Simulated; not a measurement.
# SbCa2BeCl3, PBE with spin-orbit coupling: a self-consistent calculation at fixed positions

Program: an electronic-structure code (development build), plane waves with its own PAW datasets. The cell is a crystal's, with a point defect. It was generated, and needn't be a real material.

## Input

Lengths are in Å, energies in eV and positions fractional. Keys for the starting density, mixing and convergence are left out.

```yaml
crystal:
  lattice:
    - [5.614687, 0.052447, -0.063743]
    - [0.052447, 5.490581, 0.036845]
    - [-0.063743, 0.036845, 5.567955]
  atoms:
    - { symbol: Sb, position: [0.978302, 0.97195, 0.00892] }
    - { symbol: Ca, position: [0.525617, 0.995258, 0.957969] }
    - { symbol: Be, position: [0.960652, 0.456129, 0.979088] }
    - { symbol: Ca, position: [0.04114, 0.978276, 0.524652] }
    - { symbol: Cl, position: [0.973847, 0.489342, 0.472163] }
    - { symbol: Cl, position: [0.466494, 0.017924, 0.503617] }
    - { symbol: Cl, position: [0.472539, 0.529762, 0.979741] }
kpoints:
  mp_grid: { grid: [3, 4, 3], shift: [0.0, 0.0, 0.0] }
magnetization:
  noncollinear: true
  spin_orbit: true
scf:
  occupations: { method: gaussian, width: 0.0115 }
hamiltonian:
  pseudopotentials: { kind: paw_fr }
  xc: pbe
basis:
  ecutwfc: 420
```

## Result

- Free energy: -13459.0470 eV per cell, -1922.7210 eV per atom (its zero depends on the PAW datasets)
- Energy extrapolated to zero smearing: -13459.0470 eV per cell
- Valence electrons: 58
- k-points at the start of the run: 19
- Spin: spinor wavefunctions, with every site's spin moment under 0.01 μB

Electrons near each atom are the smooth valence density's integral over a sphere (radii in Å: Sb 1.40, Ca 1.40, Be 1.31, Cl 1.28). The spheres may overlap, only waves up to 11 Å⁻¹ are summed, and the values aren't ionic charges.

| Atom | Electrons |
|---|---|
| Sb 1 | 13.47 |
| Ca 2 | 8.69 |
| Be 3 | 1.09 |
| Ca 4 | 8.67 |
| Cl 5 | 6.20 |
| Cl 6 | 6.32 |
| Cl 7 | 6.21 |

Long-wave Fourier components of the smooth valence density, as its integral over the cell times exp(-iG·r), in electrons:

| h k l | d, Å | Re | Im |
|---|---|---|---|
| 1 0 0 | 5.613 | 7.93 | -0.01 |
| 0 0 1 | 5.566 | 7.92 | 2.66 |
| 0 1 0 | 5.489 | 21.5 | 3.26 |
| 1 0 -1 | 3.999 | -6.40 | 6.73 |
| 1 1 0 | 3.963 | 5.30 | 1.35 |
| 0 1 1 | 3.936 | 5.17 | 5.21 |
| 1 0 1 | 3.908 | -5.70 | 1.13 |
| 1 -1 0 | 3.888 | 5.11 | -1.99 |
| 0 1 -1 | 3.882 | 5.58 | 0.18 |
| 1 1 -1 | 3.238 | 8.62 | 5.51 |
| 1 -1 -1 | 3.226 | 9.19 | 6.30 |
| 1 1 1 | 3.219 | 8.51 | 5.16 |
| 1 -1 1 | 3.150 | 8.58 | 5.64 |
| 2 0 0 | 2.806 | 26.9 | 1.59 |

This state isn't known to be the ground state.
